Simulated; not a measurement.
# S4TiZr, r2SCAN +U with spin-orbit coupling: a self-consistent calculation at fixed positions

Program: an electronic-structure code (development build), plane waves with its own PAW datasets. The cell is a known structure type with other elements put in, then strained and with its atoms displaced. It was generated, and needn't be a real material.

## Input

Lengths are in Å, energies in eV and positions fractional. Keys for the starting density, mixing and convergence are left out.

```yaml
crystal:
  lattice:
    - [5.86575, -0.009752, -0.03466]
    - [-0.005865, 3.515506, 0.006352]
    - [-0.035228, 0.010733, 5.993276]
  atoms:
    - { symbol: S, position: [0.237652, 0.956015, 0.306152] }
    - { symbol: S, position: [0.761527, 0.963036, 0.682964] }
    - { symbol: Ti, position: [0.958323, 0.996386, 0.009759], spin: 1, spin_axis: [-0.00588, 0.00179, 0.99998] }
    - { symbol: S, position: [0.226939, 0.518039, 0.848248] }
    - { symbol: S, position: [0.736041, 0.525006, 0.15955] }
    - { symbol: Zr, position: [0.965319, 0.547493, 0.525131] }
kpoints:
  mp_grid: { grid: [3, 5, 3], shift: [0.5, 0.0, 0.5] }
magnetization:
  noncollinear: true
  spin_orbit: true
scf:
  occupations: { method: fermi_dirac, width: 0.0722 }
hamiltonian:
  pseudopotentials: { kind: paw_fr }
  xc: r2scan
  hubbard:
    projectors: all-electron-ortho-atomic
    sites: [{ species: Ti, l: d, u_eff: 1.57 }]
basis:
  ecutwfc: 500
```

## Result

- Free energy: -10322.5075 eV per cell, -1720.4179 eV per atom (its zero depends on the PAW datasets)
- Energy extrapolated to zero smearing: -10322.5074 eV per cell
- Valence electrons: 48
- k-points at the start of the run: 45
- Spin: spinor wavefunctions, with every site's spin moment under 0.01 μB

Electrons near each atom are the smooth valence density's integral over a sphere (radii in Å: S 1.32, Ti 1.40, Zr 1.40). The spheres may overlap, only waves up to 11 Å⁻¹ are summed, and the values aren't ionic charges.

| Atom | Electrons |
|---|---|
| S 1 | 5.35 |
| S 2 | 5.81 |
| Ti 3 | 11.11 |
| S 4 | 5.38 |
| S 5 | 5.48 |
| Zr 6 | 10.40 |

Eigenvalues of the Hubbard occupation matrices (spin and orbital together):

- Ti 3 3d: 0.15 0.15 0.18 0.18 0.19 0.19 0.38 0.38 0.41 0.41

Long-wave Fourier components of the smooth valence density, as its integral over the cell times exp(-iG·r), in electrons:

| h k l | d, Å | Re | Im |
|---|---|---|---|
| 0 0 1 | 5.993 | 2.44 | 0.60 |
| 1 0 0 | 5.865 | 20.1 | 4.61 |
| 1 0 -1 | 4.217 | 1.71 | -1.24 |
| 1 0 1 | 4.167 | -0.12 | 1.67 |
| 0 1 0 | 3.515 | 1.24 | 4.90 |
| 0 1 1 | 3.037 | 7.80 | -3.02 |
| 0 1 -1 | 3.028 | 7.90 | -0.40 |
| 1 -1 0 | 3.020 | 2.17 | -1.42 |
| 1 1 0 | 3.011 | 1.19 | 2.79 |
| 0 0 2 | 2.997 | 6.86 | -2.93 |
| 2 0 0 | 2.933 | 1.46 | 4.82 |
| 1 -1 -1 | 2.707 | 17.5 | 4.96 |
| 1 1 -1 | 2.694 | 18.4 | 3.43 |
| 1 1 1 | 2.687 | 3.68 | -0.86 |

This state isn't known to be the ground state.
